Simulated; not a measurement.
# PbVO3, PBE: a self-consistent calculation at fixed positions

Program: an electronic-structure code (development build), plane waves with its own PAW datasets. The cell is strained, with displaced atoms. It was generated, and needn't be a real material.

## Input

Lengths are in Å, energies in eV and positions fractional. Keys for the starting density, mixing and convergence are left out.

```yaml
crystal:
  lattice:
    - [3.736037, -0.013628, -0.03059]
    - [-0.013628, 3.705104, -0.00861]
    - [-0.037749, -0.010625, 4.519872]
  atoms:
    - { symbol: Pb, position: [0.01263, 0.992403, 0.99364] }
    - { symbol: V, position: [0.493302, 0.514545, 0.565379] }
    - { symbol: O, position: [0.49288, 0.514853, 0.174519] }
    - { symbol: O, position: [0.503851, 0.027278, 0.703069] }
    - { symbol: O, position: [0.037202, 0.436175, 0.710015] }
kpoints:
  mp_grid: { grid: [5, 5, 4], shift: [0.0, 0.0, 0.0] }
magnetization:
  spin_polarized: true
  magnetic_field: -211.8
scf:
  occupations: { method: tetrahedron }
hamiltonian:
  pseudopotentials: { kind: paw }
  xc: pbe
basis:
  ecutwfc: 420
```

## Result

- Free energy: -16521.7801 eV per cell, -3304.3560 eV per atom (its zero depends on the PAW datasets)
- Valence electrons: 45
- k-points at the start of the run: 51
- Spin: collinear
- Total spin moment of the cell: about -1.0 μB

Electrons near each atom are the smooth valence density's integral over a sphere (radii in Å: Pb 1.40, V 1.40, O 0.95). The spheres may overlap, only waves up to 11 Å⁻¹ are summed, and the values aren't ionic charges. The spin moments are the program's own, from other spheres that don't overlap.

| Atom | Electrons | Spin moment, μB |
|---|---|---|
| Pb 1 | 12.14 | 0.00 |
| V 2 | 13.27 | -0.75 |
| O 3 | 5.64 | 0.07 |
| O 4 | 5.76 | 0.00 |
| O 5 | 5.78 | 0.01 |

Long-wave Fourier components of the smooth valence density, as the integral over the cell of the density times exp(-iG·r), in electrons:

| h k l | d, Å | Re | Im |
|---|---|---|---|
| 0 0 1 | 4.519 | 0.35 | 9.91 |
| 1 0 0 | 3.736 | -5.44 | -2.39 |
| 0 1 0 | 3.705 | -4.91 | -1.04 |
| 1 0 -1 | 2.903 | 12.0 | -0.97 |
| 0 1 -1 | 2.872 | 9.79 | -0.60 |
| 0 1 1 | 2.859 | 14.6 | 1.68 |
| 1 0 1 | 2.856 | 13.5 | 0.74 |
| 1 -1 0 | 2.640 | 10.5 | 2.57 |
| 1 1 0 | 2.621 | 9.86 | -0.59 |
| 1 -1 -1 | 2.288 | 4.15 | 4.92 |
| 1 1 -1 | 2.282 | 2.93 | 7.21 |
| 1 -1 1 | 2.272 | 1.17 | -8.21 |
| 0 0 2 | 2.260 | 1.56 | -11.0 |
| 1 1 1 | 2.253 | 2.62 | -7.05 |

This state isn't known to be the ground state.
